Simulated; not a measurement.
# Sb2P2O10, PBEsol: a self-consistent calculation at fixed positions

Program: an electronic-structure code (development build), plane waves with its own PAW datasets. The cell is disordered. It was generated, and needn't be a real material.

## Input

Lengths are in Å, energies in eV and positions fractional. Keys for the starting density, mixing and convergence are left out.

```yaml
crystal:
  lattice:
    - [5.562882, -0.167158, -0.274062]
    - [-0.950016, 5.675863, 0.33774]
    - [-0.083259, 0.378595, 6.164898]
  atoms:
    - { symbol: Sb, position: [0.397027, 0.719661, 0.408965] }
    - { symbol: Sb, position: [0.854625, 0.464993, 0.541854] }
    - { symbol: P, position: [0.563477, 0.404606, 0.123165] }
    - { symbol: P, position: [0.300786, 0.990806, 0.986022] }
    - { symbol: O, position: [0.75564, 0.992868, 0.617725] }
    - { symbol: O, position: [0.368735, 0.641683, 0.841685] }
    - { symbol: O, position: [0.800215, 0.873259, 0.106918] }
    - { symbol: O, position: [0.718523, 0.162025, 0.89292] }
    - { symbol: O, position: [0.97873, 0.111627, 0.325153] }
    - { symbol: O, position: [0.092948, 0.318749, 0.902427] }
    - { symbol: O, position: [0.359851, 0.169507, 0.43395] }
    - { symbol: O, position: [0.105433, 0.907138, 0.635538] }
    - { symbol: O, position: [0.4209, 0.331754, 0.723336] }
    - { symbol: O, position: [0.989723, 0.642566, 0.934223] }
kpoints:
  mp_grid: { grid: [4, 3, 3], shift: [0.0, 0.5, 0.5] }
magnetization:
  spin_polarized: false
scf:
  occupations: { method: fermi_dirac }
  lower_state_search: "off"
hamiltonian:
  pseudopotentials: { kind: paw }
  xc: pbesol
basis:
  ecutwfc: 420
```

## Result

- Free energy: -19863.5497 eV per cell, -1418.8250 eV per atom (its zero depends on the PAW datasets)
- Energy extrapolated to zero smearing: -19863.3406 eV per cell
- Valence electrons: 100
- k-points at the start of the run: 19
- Spin: not polarised

Electrons near each atom are the smooth valence density's integral over a sphere (radii in Å: Sb 1.40, P 1.39, O 0.95). The spheres may overlap, only waves up to 11 Å⁻¹ are summed, and the values aren't ionic charges.

| Atom | Electrons |
|---|---|
| Sb 1 | 12.67 |
| Sb 2 | 12.60 |
| P 3 | 3.79 |
| P 4 | 3.73 |
| O 5 | 5.20 |
| O 6 | 5.26 |
| O 7 | 5.17 |
| O 8 | 5.21 |
| O 9 | 5.15 |
| O 10 | 5.20 |
| O 11 | 5.23 |
| O 12 | 5.21 |
| O 13 | 5.25 |
| O 14 | 5.20 |

Long-wave Fourier components of the smooth valence density, as the integral over the cell of the density times exp(-iG·r), in electrons:

| h k l | d, Å | Re | Im |
|---|---|---|---|
| 0 0 1 | 6.126 | -11.5 | 10.4 |
| 0 1 0 | 5.617 | -2.03 | 0.66 |
| 1 0 0 | 5.458 | 1.96 | 0.28 |
| 0 1 1 | 4.389 | 6.93 | -7.80 |
| 1 -1 0 | 4.352 | -4.19 | 4.47 |
| 1 0 -1 | 4.162 | 3.59 | -2.53 |
| 1 0 1 | 3.994 | 3.69 | 4.57 |
| 0 1 -1 | 3.929 | -4.02 | 4.11 |
| 1 -1 -1 | 3.766 | -0.82 | 8.84 |
| 1 1 0 | 3.587 | 7.56 | -1.71 |
| 1 -1 1 | 3.364 | 7.81 | -1.50 |
| 1 1 1 | 3.156 | -13.2 | 14.0 |
| 0 0 2 | 3.063 | 13.5 | 10.1 |
| 1 1 -1 | 3.039 | 4.43 | 14.5 |

This state isn't known to be the ground state.
